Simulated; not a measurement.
# S4Ge2F4P2N2, r2SCAN: a self-consistent calculation at fixed positions

Program: an electronic-structure code (development build), plane waves with its own PAW datasets. The cell is a stack of two films. It was generated, and needn't be a real material.

## Input

Lengths are in Å, energies in eV and positions fractional. Keys for the starting density, mixing and convergence are left out.

```yaml
crystal:
  lattice:
    - [4.783033, 0.046289, 0.012193]
    - [-0.054611, -5.577315, -0.028788]
    - [0.023147, 0.046322, 8.934162]
  atoms:
    - { symbol: S, position: [0.526708, 0.400553, 0.381993] }
    - { symbol: S, position: [0.525294, 0.903467, 0.385799] }
    - { symbol: S, position: [0.533034, 0.158176, 0.077678] }
    - { symbol: S, position: [0.034101, 0.660743, 0.226101] }
    - { symbol: Ge, position: [0.528238, 0.654648, 0.076249] }
    - { symbol: Ge, position: [0.033193, 0.159646, 0.231505] }
    - { symbol: F, position: [0.54862, 0.16581, 0.868026] }
    - { symbol: F, position: [0.052098, 0.768984, 0.639997] }
    - { symbol: F, position: [0.553988, 0.170357, 0.640023] }
    - { symbol: F, position: [0.047182, 0.768222, 0.869157] }
    - { symbol: P, position: [0.615504, 0.340144, 0.755701] }
    - { symbol: P, position: [0.120656, 0.595592, 0.758177] }
    - { symbol: "N", position: [0.407983, 0.549475, 0.755552] }
    - { symbol: "N", position: [0.910836, 0.393331, 0.751674] }
kpoints:
  mp_grid: { grid: [4, 3, 2], shift: [0.5, 0.0, 0.0] }
magnetization:
  spin_polarized: false
scf:
  occupations: { method: fermi_dirac }
  lower_state_search: "off"
hamiltonian:
  pseudopotentials: { kind: paw }
  xc: r2scan
basis:
  ecutwfc: 500
```

## Result

- Free energy: -17749.7014 eV per cell, -1267.8358 eV per atom (its zero depends on the PAW datasets)
- Energy extrapolated to zero smearing: -17749.6175 eV per cell
- Valence electrons: 100
- k-points at the start of the run: 12
- Spin: not polarised

Electrons near each atom are the smooth valence density's integral over a sphere (radii in Å: S 1.32, Ge 1.40, F 0.96, P 1.39, N 1.02). The spheres may overlap, only waves up to 11 Å⁻¹ are summed, and the values aren't ionic charges.

| Atom | Electrons |
|---|---|
| S 1 | 4.98 |
| S 2 | 4.96 |
| S 3 | 5.26 |
| S 4 | 5.08 |
| Ge 5 | 12.43 |
| Ge 6 | 12.35 |
| F 7 | 7.05 |
| F 8 | 6.94 |
| F 9 | 7.00 |
| F 10 | 7.00 |
| P 11 | 11.66 |
| P 12 | 11.68 |
| N 13 | 5.76 |
| N 14 | 5.78 |

Long-wave Fourier components of the smooth valence density, as its integral over the cell times exp(-iG·r), in electrons:

| h k l | d, Å | Re | Im |
|---|---|---|---|
| 0 0 1 | 8.934 | 11.7 | 4.09 |
| 0 1 0 | 5.576 | -4.98 | -0.81 |
| 1 0 0 | 4.782 | -8.33 | 0.97 |
| 0 1 -1 | 4.752 | -1.24 | 12.9 |
| 0 1 1 | 4.709 | -6.09 | -2.93 |
| 0 0 2 | 4.467 | -22.8 | -7.57 |
| 1 0 1 | 4.225 | -6.51 | -1.58 |
| 1 0 -1 | 4.207 | -4.59 | 3.60 |
| 1 -1 0 | 3.666 | -5.05 | -7.53 |
| 1 1 0 | 3.596 | 12.4 | 8.93 |
| 0 1 -2 | 3.504 | -0.80 | 9.08 |
| 0 1 2 | 3.469 | 6.02 | 13.2 |
| 1 -1 1 | 3.404 | 24.4 | -14.1 |
| 1 -1 -1 | 3.379 | -14.6 | 23.5 |

This state isn't known to be the ground state.
